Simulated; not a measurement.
# CuO2Ca2Br2, a composed functional: a self-consistent calculation at fixed positions

Program: an electronic-structure code (development build), plane waves with its own PAW datasets. The cell is strained, with displaced atoms. It was generated, and needn't be a real material.

## Input

Lengths are in Å, energies in eV and positions fractional. Keys for the starting density, mixing and convergence are left out.

```yaml
crystal:
  lattice:
    - [0.022867, 3.863476, -0.082404]
    - [3.694949, 0.022867, -0.043938]
    - [1.956785, 2.126736, -9.164677]
  atoms:
    - { symbol: Cu, position: [0.951737, 0.994612, 0.015767] }
    - { symbol: O, position: [0.520384, 0.054817, 0.982947] }
    - { symbol: O, position: [0.938923, 0.514527, 0.004266] }
    - { symbol: Ca, position: [0.46474, 0.427101, 0.145872] }
    - { symbol: Ca, position: [0.603196, 0.599203, 0.812097] }
    - { symbol: Br, position: [0.142624, 0.173949, 0.645076] }
    - { symbol: Br, position: [0.802948, 0.867841, 0.352503] }
kpoints:
  mp_grid: { grid: [5, 5, 2], shift: [0.5, 0.5, 0.0] }
magnetization:
  spin_polarized: false
scf:
  occupations: { method: cold, width: 0.1662 }
  lower_state_search: "off"
hamiltonian:
  pseudopotentials: { kind: paw }
  xc:
    exchange: { pbe: { weight: 1.0, kappa: 0.95, mu: 0.2228 } }
    correlation: pbe
basis:
  ecutwfc: 420
```

## Result

- Free energy: -16983.0645 eV per cell, -2426.1521 eV per atom (its zero depends on the PAW datasets)
- Energy extrapolated to zero smearing: -16983.0644 eV per cell
- Valence electrons: 65
- k-points at the start of the run: 26
- Spin: not polarised

Electrons near each atom are the smooth valence density's integral over a sphere (radii in Å: Cu 1.40, O 0.95, Ca 1.40, Br 1.40). The spheres may overlap, only waves up to 11 Å⁻¹ are summed, and the values aren't ionic charges.

| Atom | Electrons |
|---|---|
| Cu 1 | 19.72 |
| O 2 | 5.76 |
| O 3 | 5.81 |
| Ca 4 | 8.87 |
| Ca 5 | 8.50 |
| Br 6 | 6.10 |
| Br 7 | 6.08 |

Long-wave Fourier components of the smooth valence density, as its integral over the cell times exp(-iG·r), in electrons:

| h k l | d, Å | Re | Im |
|---|---|---|---|
| 0 0 1 | 9.094 | 31.1 | -0.26 |
| 0 0 2 | 4.547 | 17.2 | -4.34 |
| 1 0 1 | 3.809 | 7.54 | 6.64 |
| 1 0 0 | 3.745 | 6.83 | 10.5 |
| 0 1 1 | 3.636 | 6.47 | -2.43 |
| 0 1 0 | 3.604 | 8.61 | -0.42 |
| 1 0 2 | 3.319 | 9.18 | 1.54 |
| 1 0 -1 | 3.197 | 6.01 | 8.11 |
| 0 1 2 | 3.186 | 8.33 | -1.65 |
| 0 1 -1 | 3.124 | 8.12 | 0.99 |
| 0 0 3 | 3.031 | 17.7 | -7.51 |
| 1 0 3 | 2.704 | 26.3 | 2.89 |
| 1 1 1 | 2.684 | 19.9 | 2.20 |
| 1 -1 0 | 2.654 | 19.5 | 0.81 |

This state isn't known to be the ground state.
